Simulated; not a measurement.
# Te2Cd4Pb4F6, PBE: a self-consistent calculation at fixed positions

Program: an electronic-structure code (development build), plane waves with its own PAW datasets. The cell is a known structure type with other elements put in, at an estimated volume. It was generated, and needn't be a real material.

## Input

Lengths are in Å, energies in eV and positions fractional. Keys for the starting density, mixing and convergence are left out.

```yaml
crystal:
  lattice:
    - [6.642276, 0.0, 0.0]
    - [0.864807, 6.713689, 0.0]
    - [3.018268, 2.725284, 7.200873]
  atoms:
    - { symbol: Te, position: [0.22714, 0.23982, 0.75794] }
    - { symbol: Te, position: [0.77286, 0.76018, 0.24206] }
    - { symbol: Cd, position: [0.71739, 0.55894, 0.73304] }
    - { symbol: Cd, position: [0.28261, 0.44106, 0.26696] }
    - { symbol: Cd, position: [0.27495, 0.82169, 0.53835] }
    - { symbol: Cd, position: [0.72505, 0.17831, 0.46165] }
    - { symbol: Pb, position: [0.14839, 0.07679, 0.24609] }
    - { symbol: Pb, position: [0.85161, 0.92321, 0.75391] }
    - { symbol: Pb, position: [0.69513, 0.30414, 0.08531] }
    - { symbol: Pb, position: [0.30487, 0.69586, 0.91469] }
    - { symbol: F, position: [0.5112, 0.3359, 0.7027] }
    - { symbol: F, position: [0.4888, 0.6641, 0.2973] }
    - { symbol: F, position: [0.3342, 0.1641, 0.5339] }
    - { symbol: F, position: [0.6658, 0.8359, 0.4661] }
    - { symbol: F, position: [0.0931, 0.5028, 0.6465] }
    - { symbol: F, position: [0.9069, 0.4972, 0.3535] }
kpoints:
  mp_grid: { grid: [3, 3, 3], shift: [0.5, 0.5, 0.5] }
magnetization:
  spin_polarized: false
scf:
  occupations: { method: fermi_dirac, width: 0.1021 }
  lower_state_search: "off"
hamiltonian:
  pseudopotentials: { kind: paw }
  xc: pbe
basis:
  ecutwfc: 420
```

## Result

- Free energy: -99442.0291 eV per cell, -6215.1268 eV per atom (its zero depends on the PAW datasets)
- Energy extrapolated to zero smearing: -99441.9217 eV per cell
- Valence electrons: 210
- k-points at the start of the run: 14
- Spin: not polarised

Electrons near each atom are the smooth valence density's integral over a sphere (radii in Å: Te 1.40, Cd 1.40, Pb 1.40, F 0.96). The spheres may overlap, only waves up to 11 Å⁻¹ are summed, and the values aren't ionic charges.

| Atom | Electrons |
|---|---|
| Te 1 | 14.44 |
| Te 2 | 14.44 |
| Cd 3 | 18.81 |
| Cd 4 | 18.81 |
| Cd 5 | 18.80 |
| Cd 6 | 18.80 |
| Pb 7 | 12.08 |
| Pb 8 | 12.08 |
| Pb 9 | 12.07 |
| Pb 10 | 12.07 |
| F 11 | 6.77 |
| F 12 | 6.77 |
| F 13 | 6.76 |
| F 14 | 6.76 |
| F 15 | 6.77 |
| F 16 | 6.77 |

Long-wave Fourier components of the smooth valence density, as its integral over the cell times exp(-iG·r), in electrons:

| h k l | d, Å | Re | Im |
|---|---|---|---|
| 0 0 1 | 7.201 | -41.3 | 0.00 |
| 0 1 0 | 6.279 | -16.0 | 0.00 |
| 1 0 0 | 6.184 | -11.5 | 0.00 |
| 0 1 1 | 5.873 | -17.0 | 0.00 |
| 1 0 1 | 5.779 | 3.72 | 0.00 |
| 1 1 1 | 4.990 | 13.7 | 0.00 |
| 1 -1 0 | 4.428 | 14.1 | 0.00 |
| 1 1 0 | 4.384 | 6.13 | 0.00 |
| 0 1 -1 | 4.072 | -10.6 | 0.00 |
| 1 0 -1 | 4.051 | 3.80 | 0.00 |
| 1 1 2 | 3.867 | 38.3 | 0.00 |
| 1 -1 -1 | 3.776 | -4.10 | 0.00 |
| 1 -1 1 | 3.767 | 34.2 | 0.00 |
| 0 1 2 | 3.748 | 25.1 | 0.00 |

This state isn't known to be the ground state.
